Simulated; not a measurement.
# Rh2MnSn, PBE: a self-consistent calculation at fixed positions

Program: an electronic-structure code (development build), plane waves with its own PAW datasets. The cell is strained, with displaced atoms. It was generated, and needn't be a real material.

## Input

Lengths are in Å, energies in eV and positions fractional. Keys for the starting density, mixing and convergence are left out.

```yaml
crystal:
  lattice:
    - [-0.010964, 3.078088, 3.086939]
    - [3.10828, -0.022683, 3.098657]
    - [3.086168, 3.067694, -0.00057]
  atoms:
    - { symbol: Rh, position: [0.284762, 0.230248, 0.219684] }
    - { symbol: Rh, position: [0.757776, 0.72778, 0.753921] }
    - { symbol: Mn, position: [0.95841, 0.030107, 0.024768] }
    - { symbol: Sn, position: [0.477577, 0.509916, 0.520161] }
kpoints:
  mp_grid: { grid: [5, 5, 5], shift: [0.0, 0.0, 0.0] }
magnetization:
  spin_polarized: false
scf:
  occupations: { method: fermi_dirac }
  lower_state_search: "off"
hamiltonian:
  pseudopotentials: { kind: paw }
  xc: pbe
basis:
  ecutwfc: 420
```

## Result

- Free energy: -22728.3143 eV per cell, -5682.0786 eV per atom (its zero depends on the PAW datasets)
- Energy extrapolated to zero smearing: -22728.1506 eV per cell
- Valence electrons: 63
- k-points at the start of the run: 63
- Spin: not polarised

Electrons near each atom are the smooth valence density's integral over a sphere (radii in Å: Rh 1.40, Mn 1.40, Sn 1.40). The spheres may overlap, only waves up to 11 Å⁻¹ are summed, and the values aren't ionic charges.

| Atom | Electrons |
|---|---|
| Rh 1 | 16.49 |
| Rh 2 | 16.45 |
| Mn 3 | 14.64 |
| Sn 4 | 12.64 |

Long-wave Fourier components of the smooth valence density, as its integral over the cell times exp(-iG·r), in electrons:

| h k l | d, Å | Re | Im |
|---|---|---|---|
| 0 1 0 | 3.594 | 1.75 | -1.60 |
| 1 0 0 | 3.575 | -0.22 | 1.93 |
| 0 0 1 | 3.560 | 4.69 | -0.37 |
| 1 1 1 | 3.559 | 1.74 | -0.54 |
| 0 1 1 | 3.103 | -3.23 | -9.94 |
| 1 1 0 | 3.093 | -3.00 | 1.48 |
| 1 0 1 | 3.084 | -3.06 | 2.37 |
| 1 -1 0 | 2.199 | 27.8 | 0.75 |
| 1 2 1 | 2.194 | 28.6 | 0.38 |
| 0 1 -1 | 2.188 | 29.0 | 0.84 |
| 1 0 -1 | 2.187 | 27.6 | 1.63 |
| 2 1 1 | 2.180 | 28.8 | 1.18 |
| 1 1 2 | 2.176 | 28.3 | -0.48 |
| 0 2 1 | 1.877 | 0.31 | -2.79 |

This state isn't known to be the ground state.
